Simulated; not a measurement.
# Sr4Si4N8, a composed functional: a self-consistent calculation at fixed positions

Program: an electronic-structure code (development build), plane waves with its own PAW datasets. The cell is a known structure type with other elements put in, then strained and with its atoms displaced. It was generated, and needn't be a real material.

## Input

Lengths are in Å, energies in eV and positions fractional. Keys for the starting density, mixing and convergence are left out.

```yaml
crystal:
  lattice:
    - [6.156813, -0.130873, 0.047467]
    - [3.211046, -5.649305, 0.198196]
    - [-0.06424, 0.232968, -7.087958]
  atoms:
    - { symbol: Sr, position: [0.321197, 0.332045, 0.936512] }
    - { symbol: Sr, position: [0.179751, 0.657961, 0.449334] }
    - { symbol: Sr, position: [0.653874, 0.673739, 0.058739] }
    - { symbol: Sr, position: [0.852755, 0.317008, 0.572291] }
    - { symbol: Si, position: [0.014618, 0.905723, 0.86064] }
    - { symbol: Si, position: [0.453716, 0.086402, 0.376639] }
    - { symbol: Si, position: [0.952549, 0.078777, 0.14748] }
    - { symbol: Si, position: [0.559659, 0.89284, 0.628099] }
    - { symbol: "N", position: [0.38495, 0.196902, 0.601393] }
    - { symbol: "N", position: [0.125351, 0.798017, 0.1002] }
    - { symbol: "N", position: [0.620614, 0.797476, 0.411464] }
    - { symbol: "N", position: [0.885203, 0.218887, 0.939223] }
    - { symbol: "N", position: [0.341511, 0.802995, 0.747559] }
    - { symbol: "N", position: [0.157538, 0.177396, 0.255786] }
    - { symbol: "N", position: [0.67587, 0.18743, 0.254936] }
    - { symbol: "N", position: [0.832909, 0.801681, 0.750865] }
kpoints:
  mp_grid: { grid: [4, 3, 3], shift: [0.5, 0.0, 0.5] }
magnetization:
  spin_polarized: false
scf:
  occupations: { method: fermi_dirac }
  lower_state_search: "off"
hamiltonian:
  pseudopotentials: { kind: paw }
  xc:
    exchange: { pbe: { weight: 1.0, kappa: 1.174, mu: 0.1725 } }
    correlation: pbe
basis:
  ecutwfc: 420
```

## Result

- Free energy: -19657.7952 eV per cell, -1228.6122 eV per atom (its zero depends on the PAW datasets)
- Energy extrapolated to zero smearing: -19657.7951 eV per cell
- Valence electrons: 96
- k-points at the start of the run: 18
- Spin: not polarised

Electrons near each atom are the smooth valence density's integral over a sphere (radii in Å: Sr 1.40, Si 1.40, N 1.02). The spheres may overlap, only waves up to 11 Å⁻¹ are summed, and the values aren't ionic charges.

| Atom | Electrons |
|---|---|
| Sr 1 | 8.04 |
| Sr 2 | 8.03 |
| Sr 3 | 8.04 |
| Sr 4 | 8.03 |
| Si 5 | 5.06 |
| Si 6 | 5.73 |
| Si 7 | 6.57 |
| Si 8 | 6.14 |
| N 9 | 5.21 |
| N 10 | 5.16 |
| N 11 | 5.32 |
| N 12 | 5.07 |
| N 13 | 4.83 |
| N 14 | 4.95 |
| N 15 | 4.98 |
| N 16 | 5.10 |

Long-wave Fourier components of the smooth valence density, as the integral over the cell of the density times exp(-iG·r), in electrons:

| h k l | d, Å | Re | Im |
|---|---|---|---|
| 0 0 1 | 7.077 | -0.40 | 0.45 |
| 0 1 0 | 5.571 | 6.39 | 0.24 |
| 1 1 0 | 5.489 | -0.20 | -1.45 |
| 1 0 0 | 5.287 | 0.48 | -0.41 |
| 0 1 -1 | 4.519 | 1.33 | 1.27 |
| 1 1 -1 | 4.433 | 6.17 | 1.56 |
| 1 0 1 | 4.272 | 4.20 | 0.19 |
| 0 1 1 | 4.248 | -2.73 | -1.74 |
| 1 1 1 | 4.247 | 4.70 | -3.08 |
| 1 0 -1 | 4.200 | 3.42 | 1.16 |
| 0 0 2 | 3.538 | 6.26 | -1.64 |
| 1 2 0 | 3.244 | -1.06 | -0.81 |
| 1 -1 0 | 3.119 | -0.02 | 3.11 |
| 0 1 -2 | 3.077 | -10.5 | 0.34 |

This state isn't known to be the ground state.
